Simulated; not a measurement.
# Rb3HoF6, a composed functional: a self-consistent calculation at fixed positions

Program: an electronic-structure code (development build), plane waves with its own PAW datasets. The cell is a known structure type with other elements put in, at an estimated volume. It was generated, and needn't be a real material.

## Input

Lengths are in Å, energies in eV and positions fractional. Keys for the starting density, mixing and convergence are left out.

```yaml
crystal:
  lattice:
    - [0.0, 4.898532, 4.898532]
    - [4.898532, 0.0, 4.898532]
    - [4.898532, 4.898532, 0.0]
  atoms:
    - { symbol: Rb, position: [0.5, 0.5, 0.5] }
    - { symbol: Rb, position: [0.25, 0.25, 0.25] }
    - { symbol: Rb, position: [0.75, 0.75, 0.75] }
    - { symbol: Ho, position: [0.0, 0.0, 0.0] }
    - { symbol: F, position: [0.8, 0.2, 0.2] }
    - { symbol: F, position: [0.2, 0.8, 0.2] }
    - { symbol: F, position: [0.2, 0.8, 0.8] }
    - { symbol: F, position: [0.8, 0.2, 0.8] }
    - { symbol: F, position: [0.2, 0.2, 0.8] }
    - { symbol: F, position: [0.8, 0.8, 0.2] }
kpoints:
  mp_grid: { grid: [3, 3, 3], shift: [0.0, 0.0, 0.0] }
magnetization:
  spin_polarized: false
scf:
  occupations: { method: fermi_dirac }
  lower_state_search: "off"
hamiltonian:
  pseudopotentials: { kind: paw }
  xc: { exchange: { pbe: 0.78, rpbe: 0.22 }, correlation: lyp }
basis:
  ecutwfc: 420
```

## Result

- Free energy: -25986.1272 eV per cell, -2598.6127 eV per atom (its zero depends on the PAW datasets)
- Energy extrapolated to zero smearing: -25985.8007 eV per cell
- Valence electrons: 90
- k-points at the start of the run: 4
- Spin: not polarised

Electrons near each atom are the smooth valence density's integral over a sphere (radii in Å: Rb 1.40, Ho 1.40, F 0.96). The spheres may overlap, only waves up to 11 Å⁻¹ are summed, and the values aren't ionic charges.

| Atom | Electrons |
|---|---|
| Rb 1 | 7.43 |
| Rb 2 | 7.39 |
| Rb 3 | 7.39 |
| Ho 4 | 20.22 |
| F 5 | 6.76 |
| F 6 | 6.76 |
| F 7 | 6.76 |
| F 8 | 6.76 |
| F 9 | 6.76 |
| F 10 | 6.76 |

Long-wave Fourier components of the smooth valence density, as its integral over the cell times exp(-iG·r), in electrons:

| h k l | d, Å | Re | Im |
|---|---|---|---|
| 0 1 0 | 5.656 | 23.5 | 0.00 |
| 1 0 0 | 5.656 | 23.5 | 0.00 |
| 1 1 1 | 5.656 | 23.5 | 0.00 |
| 0 0 1 | 5.656 | 23.5 | 0.00 |
| 0 1 1 | 4.899 | 26.6 | 0.00 |
| 1 0 1 | 4.899 | 26.6 | 0.00 |
| 1 1 0 | 4.899 | 26.6 | 0.00 |
| 1 -1 0 | 3.464 | 22.1 | 0.00 |
| 1 2 1 | 3.464 | 22.1 | 0.00 |
| 2 1 1 | 3.464 | 22.1 | 0.00 |
| 0 1 -1 | 3.464 | 22.1 | 0.00 |
| 1 0 -1 | 3.464 | 22.1 | 0.00 |
| 1 1 2 | 3.464 | 22.1 | 0.00 |
| 0 2 1 | 2.954 | 7.20 | 0.00 |

This state isn't known to be the ground state.
